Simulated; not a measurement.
# Ce2Pt2Si4, r2SCAN: a self-consistent calculation at fixed positions

Program: an electronic-structure code (development build), plane waves with its own PAW datasets. The cell is strained, with displaced atoms. It was generated, and needn't be a real material.

## Input

Lengths are in Å, energies in eV and positions fractional. Keys for the starting density, mixing and convergence are left out.

```yaml
crystal:
  lattice:
    - [4.202369, 0.012989, 0.162021]
    - [2.075863, -8.126633, -0.156785]
    - [-0.160132, -0.120562, -4.201644]
  atoms:
    - { symbol: Ce, position: [0.12751, 0.787256, 0.74434] }
    - { symbol: Ce, position: [0.883484, 0.226956, 0.257339] }
    - { symbol: Pt, position: [0.323538, 0.374943, 0.736187] }
    - { symbol: Pt, position: [0.676578, 0.639941, 0.256851] }
    - { symbol: Si, position: [0.759064, 0.50133, 0.764126] }
    - { symbol: Si, position: [0.278872, 0.50145, 0.26026] }
    - { symbol: Si, position: [0.457191, 0.078643, 0.760602] }
    - { symbol: Si, position: [0.54654, 0.914137, 0.258697] }
kpoints:
  mp_grid: { grid: [5, 3, 4], shift: [0.0, 0.5, 0.5] }
magnetization:
  spin_polarized: false
scf:
  occupations: { method: cold, width: 0.0105 }
  lower_state_search: standard
hamiltonian:
  pseudopotentials: { kind: paw }
  xc: r2scan
basis:
  ecutwfc: 500
```

## Result

- Free energy: -40816.2267 eV per cell, -5102.0283 eV per atom (its zero depends on the PAW datasets)
- Energy extrapolated to zero smearing: -40816.2267 eV per cell
- Valence electrons: 76
- k-points at the start of the run: 30
- Spin: not polarised

Electrons near each atom are the smooth valence density's integral over a sphere (radii in Å: Ce 1.40, Pt 1.40, Si 1.40). The spheres may overlap, only waves up to 11 Å⁻¹ are summed, and the values aren't ionic charges.

| Atom | Electrons |
|---|---|
| Ce 1 | 9.36 |
| Ce 2 | 9.35 |
| Pt 3 | 17.65 |
| Pt 4 | 17.67 |
| Si 5 | 4.12 |
| Si 6 | 4.25 |
| Si 7 | 3.52 |
| Si 8 | 3.72 |

Long-wave Fourier components of the smooth valence density, as its integral over the cell times exp(-iG·r), in electrons:

| h k l | d, Å | Re | Im |
|---|---|---|---|
| 0 1 0 | 8.123 | -19.4 | 1.07 |
| 0 0 1 | 4.187 | -2.29 | -0.03 |
| 1 0 0 | 4.063 | -6.34 | -0.27 |
| 0 2 0 | 4.061 | -9.13 | 1.43 |
| 1 1 0 | 4.057 | -2.28 | -0.51 |
| 0 1 1 | 3.812 | 9.66 | 0.06 |
| 0 1 -1 | 3.637 | -7.58 | 0.60 |
| 1 -1 0 | 3.320 | 15.2 | 1.06 |
| 1 2 0 | 3.311 | 15.5 | -1.60 |
| 1 0 -1 | 3.054 | -24.2 | 0.50 |
| 1 1 -1 | 3.004 | 23.9 | -1.66 |
| 0 2 1 | 3.003 | -22.5 | 1.80 |
| 0 2 -1 | 2.835 | 22.1 | -2.85 |
| 1 1 1 | 2.831 | -22.1 | 0.48 |

This state isn't known to be the ground state.
